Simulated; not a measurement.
# O4C4H2Li2, r2SCAN: a self-consistent calculation at fixed positions

Program: an electronic-structure code (development build), plane waves with its own PAW datasets. The cell is strained, with displaced atoms. It was generated, and needn't be a real material.

## Input

Lengths are in Å, energies in eV and positions fractional. Keys for the starting density, mixing and convergence are left out.

```yaml
crystal:
  lattice:
    - [3.41484, 0.007324, -0.004419]
    - [1.000162, 4.938637, 0.020811]
    - [0.444748, 1.724596, 7.49441]
  atoms:
    - { symbol: O, position: [0.88769, 0.818466, 0.716728] }
    - { symbol: O, position: [0.117139, 0.18584, 0.277296] }
    - { symbol: O, position: [0.579421, 0.270881, 0.65136] }
    - { symbol: O, position: [0.415264, 0.726081, 0.350669] }
    - { symbol: C, position: [0.797611, 0.068096, 0.752616] }
    - { symbol: C, position: [0.204414, 0.939485, 0.245782] }
    - { symbol: C, position: [0.926967, 0.11054, 0.930399] }
    - { symbol: C, position: [0.069856, 0.884277, 0.069759] }
    - { symbol: H, position: [0.859369, 0.31582, 0.946291] }
    - { symbol: H, position: [0.134212, 0.67841, 0.053939] }
    - { symbol: Li, position: [0.450193, 0.679865, 0.624635] }
    - { symbol: Li, position: [0.56102, 0.324468, 0.377202] }
kpoints:
  mp_grid: { grid: [5, 4, 3], shift: [0.5, 0.0, 0.5] }
magnetization:
  spin_polarized: false
scf:
  occupations: { method: fermi_dirac }
  lower_state_search: "off"
hamiltonian:
  pseudopotentials: { kind: paw }
  xc: r2scan
basis:
  ecutwfc: 500
```

## Result

- Free energy: -3725.6103 eV per cell, -310.4675 eV per atom (its zero depends on the PAW datasets)
- Energy extrapolated to zero smearing: -3725.6103 eV per cell
- Valence electrons: 48
- k-points at the start of the run: 31
- Spin: not polarised

Electrons near each atom are the smooth valence density's integral over a sphere (radii in Å: O 0.95, C 1.06, H 0.66, Li 1.40). The spheres may overlap, only waves up to 11 Å⁻¹ are summed, and the values aren't ionic charges.

| Atom | Electrons |
|---|---|
| O 1 | 5.91 |
| O 2 | 5.94 |
| O 3 | 5.99 |
| O 4 | 5.94 |
| C 5 | 5.31 |
| C 6 | 5.26 |
| C 7 | 4.51 |
| C 8 | 4.47 |
| H 9 | 0.92 |
| H 10 | 0.92 |
| Li 11 | 3.20 |
| Li 12 | 3.18 |

Long-wave Fourier components of the smooth valence density, as its integral over the cell times exp(-iG·r), in electrons:

| h k l | d, Å | Re | Im |
|---|---|---|---|
| 0 0 1 | 7.487 | -4.26 | 0.03 |
| 0 1 0 | 4.806 | 10.5 | -0.08 |
| 0 1 1 | 4.544 | 5.88 | 0.04 |
| 0 0 2 | 3.744 | -12.7 | -0.36 |
| 0 1 -1 | 3.680 | 4.41 | -0.37 |
| 0 1 2 | 3.347 | -3.95 | 0.06 |
| 1 0 0 | 3.345 | 2.10 | -0.06 |
| 1 0 1 | 3.066 | -3.21 | -0.10 |
| 1 0 -1 | 3.043 | 24.4 | 0.01 |
| 1 1 0 | 3.034 | 13.3 | 0.16 |
| 1 1 1 | 2.975 | -14.5 | 0.13 |
| 1 1 -1 | 2.672 | 13.2 | -0.19 |
| 0 1 -2 | 2.672 | -5.17 | 0.58 |
| 1 1 2 | 2.557 | 8.97 | 0.40 |

This state isn't known to be the ground state.
